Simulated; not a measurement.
# Rh4C8Tm4, PBE: a self-consistent calculation at fixed positions

Program: an electronic-structure code (development build), plane waves with its own PAW datasets. The cell is a known structure type with other elements put in, then strained and with its atoms displaced. It was generated, and needn't be a real material.

## Input

Lengths are in Å, energies in eV and positions fractional. Keys for the starting density, mixing and convergence are left out.

```yaml
crystal:
  lattice:
    - [3.856977, -0.037777, -0.013014]
    - [-0.037777, 3.696502, -0.014608]
    - [-0.050604, -0.056803, 14.405274]
  atoms:
    - { symbol: Rh, position: [0.15021, 0.147465, 0.59933] }
    - { symbol: Rh, position: [0.839654, 0.1463, 0.346629] }
    - { symbol: Rh, position: [0.84451, 0.832534, 0.099031] }
    - { symbol: Rh, position: [0.129799, 0.850171, 0.845982] }
    - { symbol: C, position: [0.138396, 0.148191, 0.461276] }
    - { symbol: C, position: [0.836136, 0.148101, 0.212437] }
    - { symbol: C, position: [0.86394, 0.843436, 0.959838] }
    - { symbol: C, position: [0.171521, 0.845083, 0.705512] }
    - { symbol: C, position: [0.176657, 0.642979, 0.640119] }
    - { symbol: C, position: [0.353872, 0.167204, 0.38744] }
    - { symbol: C, position: [0.841439, 0.347392, 0.141715] }
    - { symbol: C, position: [0.651973, 0.854874, 0.890127] }
    - { symbol: Tm, position: [0.359099, 0.360852, 0.997894] }
    - { symbol: Tm, position: [0.646301, 0.339658, 0.747857] }
    - { symbol: Tm, position: [0.654122, 0.652637, 0.498742] }
    - { symbol: Tm, position: [0.359388, 0.66028, 0.25239] }
kpoints:
  mp_grid: { grid: [5, 5, 2], shift: [0.0, 0.5, 0.5] }
magnetization:
  spin_polarized: false
scf:
  occupations: { method: gaussian, width: 0.0419 }
  lower_state_search: "off"
hamiltonian:
  pseudopotentials: { kind: paw }
  xc: pbe
basis:
  ecutwfc: 420
```

## Result

- Free energy: -79263.9580 eV per cell, -4953.9974 eV per atom (its zero depends on the PAW datasets)
- Energy extrapolated to zero smearing: -79263.9235 eV per cell
- Valence electrons: 192
- k-points at the start of the run: 25
- Spin: not polarised

Electrons near each atom are the smooth valence density's integral over a sphere (radii in Å: Rh 1.40, C 1.06, Tm 1.40). The spheres may overlap, only waves up to 11 Å⁻¹ are summed, and the values aren't ionic charges.

| Atom | Electrons |
|---|---|
| Rh 1 | 17.27 |
| Rh 2 | 17.11 |
| Rh 3 | 17.13 |
| Rh 4 | 17.03 |
| C 5 | 4.37 |
| C 6 | 4.63 |
| C 7 | 4.54 |
| C 8 | 4.81 |
| C 9 | 4.83 |
| C 10 | 4.35 |
| C 11 | 4.64 |
| C 12 | 4.47 |
| Tm 13 | 20.96 |
| Tm 14 | 20.98 |
| Tm 15 | 20.97 |
| Tm 16 | 20.99 |

Long-wave Fourier components of the smooth valence density, as its integral over the cell times exp(-iG·r), in electrons:

| h k l | d, Å | Re | Im |
|---|---|---|---|
| 0 0 1 | 14.405 | -0.84 | 0.10 |
| 0 0 2 | 7.202 | -1.18 | 0.52 |
| 0 0 3 | 4.802 | 2.01 | 0.65 |
| 1 0 0 | 3.856 | -7.49 | 2.82 |
| 1 0 -1 | 3.732 | -5.38 | -12.8 |
| 1 0 1 | 3.719 | 5.63 | -8.78 |
| 0 1 0 | 3.696 | -5.44 | 1.81 |
| 0 0 4 | 3.601 | 27.1 | -16.4 |
| 0 1 -1 | 3.587 | -15.6 | 3.70 |
| 0 1 1 | 3.573 | 11.8 | 4.70 |
| 1 0 -2 | 3.410 | 0.29 | 5.33 |
| 1 0 2 | 3.390 | -1.10 | -4.99 |
| 0 1 -2 | 3.299 | -2.36 | -5.05 |
| 0 1 2 | 3.278 | -2.00 | 7.44 |

This state isn't known to be the ground state.
